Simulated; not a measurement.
# S4Li2Ta2, r2SCAN: a self-consistent calculation at fixed positions

Program: an electronic-structure code (development build), plane waves with its own PAW datasets. The cell is a known structure type with other elements put in, then strained and with its atoms displaced. It was generated, and needn't be a real material.

## Input

Lengths are in Å, energies in eV and positions fractional. Keys for the starting density, mixing and convergence are left out.

```yaml
crystal:
  lattice:
    - [1.684084, 2.92892, -0.003365]
    - [-1.654169, 2.911649, -0.010651]
    - [0.028214, -0.031339, 13.004398]
  atoms:
    - { symbol: S, position: [0.343477, 0.263337, 0.118156] }
    - { symbol: S, position: [0.634619, 0.820082, 0.615207] }
    - { symbol: S, position: [0.271617, 0.448441, 0.393187] }
    - { symbol: S, position: [0.609249, 0.779484, 0.866289] }
    - { symbol: Li, position: [0.057403, 0.985331, 0.989261] }
    - { symbol: Li, position: [0.025901, 0.993549, 0.499046] }
    - { symbol: Ta, position: [0.971614, 0.044524, 0.238319] }
    - { symbol: Ta, position: [0.049814, 0.979262, 0.739029] }
kpoints:
  mp_grid: { grid: [6, 6, 2], shift: [0.5, 0.0, 0.0] }
magnetization:
  spin_polarized: false
scf:
  occupations: { method: fermi_dirac }
  lower_state_search: "off"
hamiltonian:
  pseudopotentials: { kind: paw }
  xc: r2scan
basis:
  ecutwfc: 500
```

## Result

- Free energy: -23930.5243 eV per cell, -2991.3155 eV per atom (its zero depends on the PAW datasets)
- Energy extrapolated to zero smearing: -23930.5204 eV per cell
- Valence electrons: 56
- k-points at the start of the run: 36
- Spin: not polarised

Electrons near each atom are the smooth valence density's integral over a sphere (radii in Å: S 1.32, Li 1.40, Ta 1.40). The spheres may overlap, only waves up to 11 Å⁻¹ are summed, and the values aren't ionic charges.

| Atom | Electrons |
|---|---|
| S 1 | 5.63 |
| S 2 | 5.65 |
| S 3 | 5.39 |
| S 4 | 5.60 |
| Li 5 | 2.97 |
| Li 6 | 3.40 |
| Ta 7 | 11.07 |
| Ta 8 | 11.30 |

Long-wave Fourier components of the smooth valence density, as its integral over the cell times exp(-iG·r), in electrons:

| h k l | d, Å | Re | Im |
|---|---|---|---|
| 0 0 1 | 13.004 | -0.72 | 0.81 |
| 0 0 2 | 6.502 | -14.9 | -2.78 |
| 0 0 3 | 4.335 | -1.96 | -0.85 |
| 0 0 4 | 3.251 | 5.90 | 4.10 |
| 1 1 0 | 2.920 | 9.18 | -0.82 |
| 1 0 0 | 2.911 | 10.2 | -2.87 |
| 0 1 0 | 2.885 | 14.7 | 0.85 |
| 1 1 -1 | 2.852 | -5.13 | -0.24 |
| 1 1 1 | 2.846 | 3.93 | -2.81 |
| 1 0 1 | 2.842 | -2.92 | -1.56 |
| 1 0 -1 | 2.840 | 1.21 | 1.33 |
| 0 1 -1 | 2.821 | 8.74 | -4.20 |
| 0 1 1 | 2.813 | -6.41 | 1.50 |
| 1 1 -2 | 2.669 | -7.76 | 1.21 |

This state isn't known to be the ground state.
